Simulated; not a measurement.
# Na6Rh2P4, r2SCAN: a self-consistent calculation at fixed positions

Program: an electronic-structure code (development build), plane waves with its own PAW datasets. The cell is a known structure type with other elements put in, at an estimated volume. It was generated, and needn't be a real material.

## Input

Lengths are in Å, energies in eV and positions fractional. Keys for the starting density, mixing and convergence are left out.

```yaml
crystal:
  lattice:
    - [0.0, 0.0, 6.110004]
    - [6.809784, 0.0, 0.0]
    - [3.404892, 6.632828, -3.055002]
  atoms:
    - { symbol: Na, position: [0.25, 0.5, 0.0] }
    - { symbol: Na, position: [0.75, 0.5, 0.0] }
    - { symbol: Rh, position: [0.25, 0.0, 0.0] }
    - { symbol: Rh, position: [0.75, 0.0, 0.0] }
    - { symbol: P, position: [0.10055, 0.09575, 0.2011] }
    - { symbol: P, position: [0.89945, 0.90425, 0.7989] }
    - { symbol: P, position: [0.39945, 0.29685, 0.7989] }
    - { symbol: P, position: [0.60055, 0.70315, 0.2011] }
    - { symbol: Na, position: [0.30794, 0.00409, 0.61588] }
    - { symbol: Na, position: [0.69206, 0.99591, 0.38412] }
    - { symbol: Na, position: [0.19206, 0.61997, 0.38412] }
    - { symbol: Na, position: [0.80794, 0.38003, 0.61588] }
kpoints:
  mp_grid: { grid: [3, 3, 3], shift: [0.0, 0.0, 0.0] }
magnetization:
  spin_polarized: false
scf:
  occupations: { method: fermi_dirac }
  lower_state_search: "off"
hamiltonian:
  pseudopotentials: { kind: paw }
  xc: r2scan
basis:
  ecutwfc: 500
```

## Result

- Free energy: -24804.1683 eV per cell, -2067.0140 eV per atom (its zero depends on the PAW datasets)
- Energy extrapolated to zero smearing: -24804.0705 eV per cell
- Valence electrons: 108
- k-points at the start of the run: 8
- Spin: not polarised

Electrons near each atom are the smooth valence density's integral over a sphere (radii in Å: Na 1.40, Rh 1.40, P 1.39). The spheres may overlap, only waves up to 11 Å⁻¹ are summed, and the values aren't ionic charges.

| Atom | Electrons |
|---|---|
| Na 1 | 8.32 |
| Na 2 | 8.32 |
| Rh 3 | 16.28 |
| Rh 4 | 16.28 |
| P 5 | 4.49 |
| P 6 | 4.49 |
| P 7 | 4.49 |
| P 8 | 4.49 |
| Na 9 | 8.25 |
| Na 10 | 8.25 |
| Na 11 | 8.25 |
| Na 12 | 8.25 |

Long-wave Fourier components of the smooth valence density, as its integral over the cell times exp(-iG·r), in electrons:

| h k l | d, Å | Re | Im |
|---|---|---|---|
| 0 0 1 | 6.633 | 27.7 | 0.00 |
| 0 1 0 | 6.058 | 22.5 | 0.00 |
| 0 1 1 | 6.058 | 22.5 | 0.00 |
| 1 1 1 | 3.751 | 7.96 | 0.00 |
| 1 1 -1 | 3.751 | -7.96 | 0.00 |
| 1 -1 0 | 3.751 | -7.96 | 0.00 |
| 1 -1 -2 | 3.751 | 7.96 | 0.00 |
| 0 1 2 | 3.709 | -0.82 | 0.00 |
| 0 1 -1 | 3.709 | -0.82 | 0.00 |
| 0 2 1 | 3.405 | 10.3 | 0.00 |
| 0 0 2 | 3.316 | 32.8 | 0.00 |
| 2 0 -1 | 3.055 | -0.97 | 0.00 |
| 0 2 0 | 3.029 | 47.2 | 0.00 |
| 0 2 2 | 3.029 | 47.2 | 0.00 |

This state isn't known to be the ground state.
